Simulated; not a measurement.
# F6Rh2, BLYP: a self-consistent calculation at fixed positions

Program: an electronic-structure code (development build), plane waves with its own PAW datasets. The cell matches entry 2310599 of the Crystallography Open Database, at 0.971 times its volume per atom.

## Input

Lengths are in Å, energies in eV and positions fractional. Keys for the starting density, mixing and convergence are left out.

```yaml
crystal:
  lattice:
    - [2.206831, -1.578773, -3.991277]
    - [0.0, 2.713408, -3.991277]
    - [3.070632, 1.578773, 3.991277]
  atoms:
    - { symbol: F, position: [0.917, 0.583, 0.75] }
    - { symbol: F, position: [0.25, 0.917, 0.75] }
    - { symbol: F, position: [0.583, 0.25, 0.75] }
    - { symbol: F, position: [0.083, 0.417, 0.25] }
    - { symbol: F, position: [0.75, 0.083, 0.25] }
    - { symbol: F, position: [0.417, 0.75, 0.25] }
    - { symbol: Rh, position: [0.0, 0.0, 0.0] }
    - { symbol: Rh, position: [0.5, 0.5, 0.5] }
kpoints:
  mp_grid: { grid: [5, 5, 4], shift: [0.0, 0.0, 0.5] }
magnetization:
  spin_polarized: false
scf:
  occupations: { method: fermi_dirac }
  lower_state_search: "off"
hamiltonian:
  pseudopotentials: { kind: paw }
  xc: blyp
basis:
  ecutwfc: 420
```

## Result

- Free energy: -17695.1369 eV per cell, -2211.8921 eV per atom (its zero depends on the PAW datasets)
- Energy extrapolated to zero smearing: -17695.1354 eV per cell
- Valence electrons: 76
- k-points at the start of the run: 30
- Spin: not polarised

Electrons near each atom are the smooth valence density's integral over a sphere (radii in Å: F 0.96, Rh 1.40). The spheres may overlap, only waves up to 11 Å⁻¹ are summed, and the values aren't ionic charges.

| Atom | Electrons |
|---|---|
| F 1 | 6.74 |
| F 2 | 6.74 |
| F 3 | 6.74 |
| F 4 | 6.74 |
| F 5 | 6.74 |
| F 6 | 6.74 |
| Rh 7 | 16.72 |
| Rh 8 | 16.72 |

Long-wave Fourier components of the smooth valence density, as its integral over the cell times exp(-iG·r), in electrons:

| h k l | d, Å | Re | Im |
|---|---|---|---|
| 1 0 -1 | 3.550 | 23.5 | 0.00 |
| 0 1 -1 | 3.550 | 23.5 | 0.00 |
| 1 1 0 | 3.550 | 23.5 | 0.00 |
| 1 0 1 | 2.619 | 18.7 | 0.00 |
| 1 1 -2 | 2.619 | 18.7 | 0.00 |
| 0 1 1 | 2.619 | 18.7 | 0.00 |
| 2 1 -1 | 2.413 | 3.06 | 0.00 |
| 1 2 -1 | 2.413 | 3.06 | 0.00 |
| 1 -1 0 | 2.413 | 3.06 | 0.00 |
| 0 0 2 | 2.241 | -10.8 | 0.00 |
| 2 1 -2 | 2.125 | 21.9 | 0.00 |
| 1 2 -2 | 2.125 | -21.9 | 0.00 |
| 1 -1 -1 | 2.125 | -21.9 | 0.00 |
| 2 1 0 | 2.125 | -21.9 | 0.00 |

This state isn't known to be the ground state.
